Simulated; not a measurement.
# Ge2Ru2Yb, HSE06: a self-consistent calculation at fixed positions

Program: an electronic-structure code (development build), plane waves with its own PAW datasets. The cell is strained, with displaced atoms. It was generated, and needn't be a real material.

## Input

Lengths are in Å, energies in eV and positions fractional. Keys for the starting density, mixing and convergence are left out.

```yaml
crystal:
  lattice:
    - [-0.030011, 4.133846, 0.063102]
    - [4.02435, -0.030011, -0.02038]
    - [2.02084, 1.978629, -4.95438]
  atoms:
    - { symbol: Ge, position: [0.414189, 0.366355, 0.264084] }
    - { symbol: Ge, position: [0.606463, 0.645377, 0.711392] }
    - { symbol: Ru, position: [0.760169, 0.18368, 0.526957] }
    - { symbol: Ru, position: [0.173498, 0.737223, 0.525783] }
    - { symbol: Yb, position: [0.04654, 0.063147, 0.986308] }
kpoints:
  mp_grid: { grid: [3, 3, 2], shift: [0, 0, 0] }
magnetization:
  spin_polarized: false
scf:
  occupations: { method: fermi_dirac, width: 0.0332 }
hamiltonian:
  pseudopotentials: { kind: paw }
  xc: hse06
basis:
  ecutwfc: 420
```

## Result

The hybrid ran on the mesh above. Its free energy and density were then corrected to a 5×5×4 mesh, by adding the change that a PBE run showed between the two meshes.

- Free energy: -34146.6178 eV per cell, -6829.3236 eV per atom (its zero depends on the PAW datasets)
- Valence electrons: 84
- k-points at the start of the run: 10
- Spin: not polarised

Electrons near each atom are the smooth valence density's integral over a sphere (radii in Å: Ge 1.40, Ru 1.40, Yb 1.40). The spheres may overlap, only waves up to 11 Å⁻¹ are summed, and the values aren't ionic charges.

| Atom | Electrons |
|---|---|
| Ge 1 | 13.37 |
| Ge 2 | 14.37 |
| Ru 3 | 15.94 |
| Ru 4 | 15.75 |
| Yb 5 | 22.18 |

Long-wave Fourier components of the smooth valence density, as its integral over the cell times exp(-iG·r), in electrons:

| h k l | d, Å | Re | Im |
|---|---|---|---|
| 0 0 1 | 4.974 | -9.68 | 5.85 |
| 1 0 0 | 3.857 | 6.12 | -2.95 |
| 1 0 1 | 3.776 | 2.65 | -4.23 |
| 0 1 1 | 3.743 | -0.27 | -6.57 |
| 0 1 0 | 3.718 | 6.99 | -5.71 |
| 1 -1 0 | 2.904 | 17.4 | 1.88 |
| 1 1 1 | 2.862 | 13.7 | -15.0 |
| 1 0 -1 | 2.625 | 22.2 | -9.02 |
| 0 1 2 | 2.571 | 32.2 | -1.82 |
| 1 0 2 | 2.549 | 36.0 | -0.83 |
| 0 1 -1 | 2.547 | 25.6 | -9.75 |
| 1 -1 -1 | 2.539 | 31.3 | 1.91 |
| 1 1 0 | 2.496 | 26.9 | -2.43 |
| 0 0 2 | 2.487 | 13.1 | -5.18 |

This state isn't known to be the ground state.
